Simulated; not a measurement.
# Hf4C4, a composed functional: a self-consistent calculation at fixed positions

Program: an electronic-structure code (development build), plane waves with its own PAW datasets. The cell is strained, with displaced atoms. It was generated, and needn't be a real material.

## Input

Lengths are in Å, energies in eV and positions fractional. Keys for the starting density, mixing and convergence are left out.

```yaml
crystal:
  lattice:
    - [-2.202077, 0.000418, 2.208585]
    - [2.207776, -4.426941, 2.213448]
    - [2.190178, 4.410179, 2.197522]
  atoms:
    - { symbol: Hf, position: [0.99122, 0.003113, 0.02042] }
    - { symbol: Hf, position: [0.98729, 0.49197, 0.482414] }
    - { symbol: Hf, position: [0.5049, 0.001113, 0.507337] }
    - { symbol: Hf, position: [0.540062, 0.492775, 0.991106] }
    - { symbol: C, position: [0.028704, 0.237153, 0.750867] }
    - { symbol: C, position: [0.006289, 0.751022, 0.247554] }
    - { symbol: C, position: [0.473918, 0.2611, 0.245906] }
    - { symbol: C, position: [0.490217, 0.756197, 0.767962] }
kpoints:
  mp_grid: { grid: [4, 2, 2], shift: [0, 0, 0] }
magnetization:
  spin_polarized: false
scf:
  occupations: { method: fermi_dirac, width: 0.1052 }
hamiltonian:
  pseudopotentials: { kind: paw }
  xc: { exchange: pbesol, correlation: pbesol, exx: { coeff: 0.223 } }
total_charge: 1
basis:
  ecutwfc: 420
```

## Result

The hybrid ran on the mesh above. Its free energy and density were then corrected to a 6×4×4 mesh, by adding the change that a PBEsol run showed between the two meshes.

- Free energy: -63527.9957 eV per cell, -7940.9995 eV per atom (its zero depends on the PAW datasets)
- Valence electrons: 119
- k-points at the start of the run: 12
- Spin: not polarised

Electrons near each atom are the smooth valence density's integral over a sphere (radii in Å: Hf 1.40, C 1.06). The spheres may overlap, only waves up to 11 Å⁻¹ are summed, and the values aren't ionic charges.

| Atom | Electrons |
|---|---|
| Hf 1 | 24.75 |
| Hf 2 | 24.61 |
| Hf 3 | 24.63 |
| Hf 4 | 24.70 |
| C 5 | 4.07 |
| C 6 | 4.08 |
| C 7 | 4.17 |
| C 8 | 3.98 |

Long-wave Fourier components of the smooth valence density, as its integral over the cell times exp(-iG·r), in electrons:

| h k l | d, Å | Re | Im |
|---|---|---|---|
| 0 1 0 | 5.104 | 0.24 | -2.71 |
| 0 0 1 | 5.078 | 0.50 | -3.05 |
| 0 1 -1 | 4.418 | -0.16 | 0.14 |
| 1 0 0 | 3.119 | 0.48 | 6.29 |
| 0 1 1 | 3.114 | -0.27 | 0.11 |
| 0 2 -1 | 2.668 | -0.92 | 1.59 |
| 1 1 0 | 2.664 | -0.46 | -4.16 |
| 1 0 1 | 2.661 | 0.34 | -2.35 |
| 1 -1 0 | 2.659 | 0.08 | -3.65 |
| 0 1 -2 | 2.657 | 0.15 | 8.97 |
| 1 0 -1 | 2.655 | 0.16 | 8.50 |
| 0 2 0 | 2.552 | 53.8 | 2.30 |
| 1 -1 1 | 2.548 | 53.3 | -3.40 |
| 1 1 -1 | 2.548 | 53.2 | -1.16 |

This state isn't known to be the ground state.
